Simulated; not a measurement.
# Cu2I2Pd, CAM-B3LYP: a self-consistent calculation at fixed positions

Program: an electronic-structure code (development build), plane waves with its own PAW datasets. The cell is a crystal's, with a point defect. It was generated, and needn't be a real material.

## Input

Lengths are in Å, energies in eV and positions fractional. Keys for the starting density, mixing and convergence are left out.

```yaml
crystal:
  lattice:
    - [-3.306517, 6.302402, 3.147767]
    - [3.276179, -0.083554, 3.284538]
    - [3.254986, 3.156616, -0.062361]
  atoms:
    - { symbol: Cu, position: [0.126657, 0.369223, 0.255546], spin: 1.0 }
    - { symbol: Cu, position: [0.63032, 0.867371, 0.26155], spin: 1.0 }
    - { symbol: I, position: [0.996533, 0.985491, 0.01378] }
    - { symbol: I, position: [0.498673, 0.4966, 0.990689] }
    - { symbol: Pd, position: [0.259595, 0.73936, 0.450547], spin: 1.0 }
kpoints:
  mp_grid: { grid: [1, 3, 3], shift: [0, 0, 0] }
magnetization:
  spin_polarized: true
scf:
  occupations: { method: fermi_dirac }
hamiltonian:
  pseudopotentials: { kind: paw }
  xc: cam_b3lyp
basis:
  ecutwfc: 420
```

## Result

The hybrid ran on the mesh above. Its free energy and density were then corrected to a 3×5×5 mesh, by adding the change that a BLYP run showed between the two meshes.

- Free energy: -35330.5854 eV per cell, -7066.1171 eV per atom (its zero depends on the PAW datasets)
- Valence electrons: 90
- k-points at the start of the run: 5
- Spin: collinear, with every site's spin moment under 0.01 μB

Electrons near each atom are the smooth valence density's integral over a sphere (radii in Å: Cu 1.40, I 1.40, Pd 1.40). The spheres may overlap, only waves up to 11 Å⁻¹ are summed, and the values aren't ionic charges.

| Atom | Electrons |
|---|---|
| Cu 1 | 18.27 |
| Cu 2 | 18.20 |
| I 3 | 15.09 |
| I 4 | 15.09 |
| Pd 5 | 17.21 |

Long-wave Fourier components of the smooth valence density, as its integral over the cell times exp(-iG·r), in electrons:

| h k l | d, Å | Re | Im |
|---|---|---|---|
| 1 0 0 | 7.408 | -0.71 | -16.2 |
| 0 1 0 | 3.994 | -1.14 | 15.0 |
| 0 1 1 | 3.911 | 4.89 | -14.2 |
| 1 0 1 | 3.878 | -2.83 | 11.1 |
| 1 -1 0 | 3.811 | 12.5 | 32.6 |
| 0 0 1 | 3.777 | 9.15 | -36.3 |
| 2 0 0 | 3.704 | 8.81 | -29.2 |
| 1 1 1 | 3.680 | 11.8 | 28.7 |
| 1 1 0 | 3.280 | 3.87 | 1.02 |
| 1 -1 -1 | 3.273 | 2.70 | -5.63 |
| 2 0 1 | 3.173 | 3.42 | 5.62 |
| 1 0 -1 | 3.014 | 4.43 | 12.5 |
| 2 -1 0 | 2.995 | 1.67 | 11.8 |
| 2 1 1 | 2.902 | -3.55 | 11.4 |

This state isn't known to be the ground state.
